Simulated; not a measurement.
# HgAg2I4, r2SCAN: a self-consistent calculation at fixed positions

Program: an electronic-structure code (development build), plane waves with its own PAW datasets. The cell is strained, with displaced atoms. It was generated, and needn't be a real material.

## Input

Lengths are in Å, energies in eV and positions fractional. Keys for the starting density, mixing and convergence are left out.

```yaml
crystal:
  lattice:
    - [0.03147, 6.402856, -0.017487]
    - [6.408688, 0.03147, -0.019999]
    - [3.240076, 3.234649, -6.319172]
  atoms:
    - { symbol: Hg, position: [0.000726, 0.025661, 0.002073] }
    - { symbol: Ag, position: [0.469343, 0.507254, 0.017095] }
    - { symbol: I, position: [0.346445, 0.346122, 0.738173] }
    - { symbol: I, position: [0.653833, 0.106012, 0.250601] }
    - { symbol: I, position: [0.905064, 0.877475, 0.743845] }
    - { symbol: I, position: [0.11964, 0.637123, 0.283896] }
    - { symbol: Ag, position: [0.739766, 0.274432, 0.53503] }
kpoints:
  mp_grid: { grid: [3, 3, 3], shift: [0.0, 0.0, 0.0] }
magnetization:
  spin_polarized: false
scf:
  occupations: { method: fermi_dirac }
  lower_state_search: "off"
hamiltonian:
  pseudopotentials: { kind: paw }
  xc: r2scan
basis:
  ecutwfc: 500
```

## Result

- Free energy: -59148.8506 eV per cell, -8449.8358 eV per atom (its zero depends on the PAW datasets)
- Energy extrapolated to zero smearing: -59148.8506 eV per cell
- Valence electrons: 126
- k-points at the start of the run: 14
- Spin: not polarised

Electrons near each atom are the smooth valence density's integral over a sphere (radii in Å: Hg 1.40, Ag 1.40, I 1.40). The spheres may overlap, only waves up to 11 Å⁻¹ are summed, and the values aren't ionic charges.

| Atom | Electrons |
|---|---|
| Hg 1 | 18.82 |
| Ag 2 | 17.89 |
| I 3 | 15.28 |
| I 4 | 15.19 |
| I 5 | 15.11 |
| I 6 | 15.13 |
| Ag 7 | 18.09 |

Long-wave Fourier components of the smooth valence density, as the integral over the cell of the density times exp(-iG·r), in electrons:

| h k l | d, Å | Re | Im |
|---|---|---|---|
| 0 0 1 | 6.300 | 13.1 | 1.94 |
| 0 1 1 | 5.727 | 12.3 | 13.4 |
| 1 0 1 | 5.721 | 1.84 | -14.0 |
| 0 1 0 | 5.698 | 1.86 | -18.3 |
| 1 0 0 | 5.695 | 5.81 | 11.7 |
| 1 1 1 | 4.552 | 17.3 | -5.05 |
| 1 -1 0 | 4.507 | 16.0 | 2.96 |
| 1 1 2 | 3.704 | 39.0 | -55.5 |
| 1 1 0 | 3.675 | 42.0 | 44.5 |
| 1 -1 -1 | 3.667 | 37.4 | -32.3 |
| 1 -1 1 | 3.665 | 48.1 | 50.2 |
| 0 1 2 | 3.523 | -15.9 | -12.7 |
| 1 0 2 | 3.521 | 3.27 | 17.1 |
| 1 0 -1 | 3.503 | -1.82 | -16.6 |

This state isn't known to be the ground state.
